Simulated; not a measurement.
# O4Ca2Ni2Cl2, HSE06: a self-consistent calculation at fixed positions

Program: an electronic-structure code (development build), plane waves with its own PAW datasets. The cell is a known structure type with other elements put in, at an estimated volume. It was generated, and needn't be a real material.

## Input

Lengths are in Å, energies in eV and positions fractional. Keys for the starting density, mixing and convergence are left out.

```yaml
crystal:
  lattice:
    - [0.0, 3.838646, 0.0]
    - [5.013403, -1.919323, 0.0]
    - [2.043878, 0.0, -8.493775]
  atoms:
    - { symbol: O, position: [0.6815, 0.363, 0.9461] }
    - { symbol: O, position: [0.3185, 0.637, 0.0539] }
    - { symbol: Ca, position: [0.6079, 0.2158, 0.7065] }
    - { symbol: Ca, position: [0.3921, 0.7842, 0.2935] }
    - { symbol: Ni, position: [0.1372, 0.2744, 0.9999] }
    - { symbol: Ni, position: [0.8628, 0.7256, 0.0001] }
    - { symbol: Cl, position: [0.3354, 0.6708, 0.6245] }
    - { symbol: Cl, position: [0.6646, 0.3292, 0.3755] }
    - { symbol: O, position: [0.0253, 0.0506, 0.8367] }
    - { symbol: O, position: [0.9747, 0.9494, 0.1633] }
kpoints:
  mp_grid: { grid: [3, 2, 1], shift: [0, 0, 0] }
magnetization:
  spin_polarized: false
scf:
  occupations: { method: fermi_dirac, width: 0.0102 }
hamiltonian:
  pseudopotentials: { kind: paw }
  xc: hse06
basis:
  ecutwfc: 420
```

## Result

The hybrid ran on the mesh above. Its free energy and density were then corrected to a 5×4×2 mesh, by adding the change that a PBE run showed between the two meshes.

- Free energy: -19745.6744 eV per cell, -1974.5674 eV per atom (its zero depends on the PAW datasets)
- Valence electrons: 94
- k-points at the start of the run: 4
- Spin: not polarised

Electrons near each atom are the smooth valence density's integral over a sphere (radii in Å: O 0.95, Ca 1.40, Ni 1.38, Cl 1.28). The spheres may overlap, only waves up to 11 Å⁻¹ are summed, and the values aren't ionic charges.

| Atom | Electrons |
|---|---|
| O 1 | 5.63 |
| O 2 | 5.63 |
| Ca 3 | 8.48 |
| Ca 4 | 8.48 |
| Ni 5 | 17.92 |
| Ni 6 | 17.92 |
| Cl 7 | 6.27 |
| Cl 8 | 6.27 |
| O 9 | 5.67 |
| O 10 | 5.67 |

Long-wave Fourier components of the smooth valence density, as its integral over the cell times exp(-iG·r), in electrons:

| h k l | d, Å | Re | Im |
|---|---|---|---|
| 0 0 1 | 8.494 | 37.3 | 0.00 |
| 0 1 0 | 4.874 | -3.54 | 0.00 |
| 0 1 1 | 4.732 | 9.76 | 0.00 |
| 0 0 2 | 4.247 | 21.6 | 0.00 |
| 0 1 -1 | 3.856 | -15.3 | 0.00 |
| 0 1 2 | 3.653 | -7.33 | 0.00 |
| 1 0 0 | 3.572 | 9.99 | 0.00 |
| 1 -1 0 | 3.572 | 9.99 | 0.00 |
| 1 0 1 | 3.398 | 21.1 | 0.00 |
| 1 -1 -1 | 3.398 | 21.2 | 0.00 |
| 1 0 -1 | 3.196 | 28.4 | 0.00 |
| 1 -1 1 | 3.196 | 28.4 | 0.00 |
| 0 1 -2 | 2.885 | -21.5 | 0.00 |
| 1 0 2 | 2.857 | 11.5 | 0.00 |

This state isn't known to be the ground state.
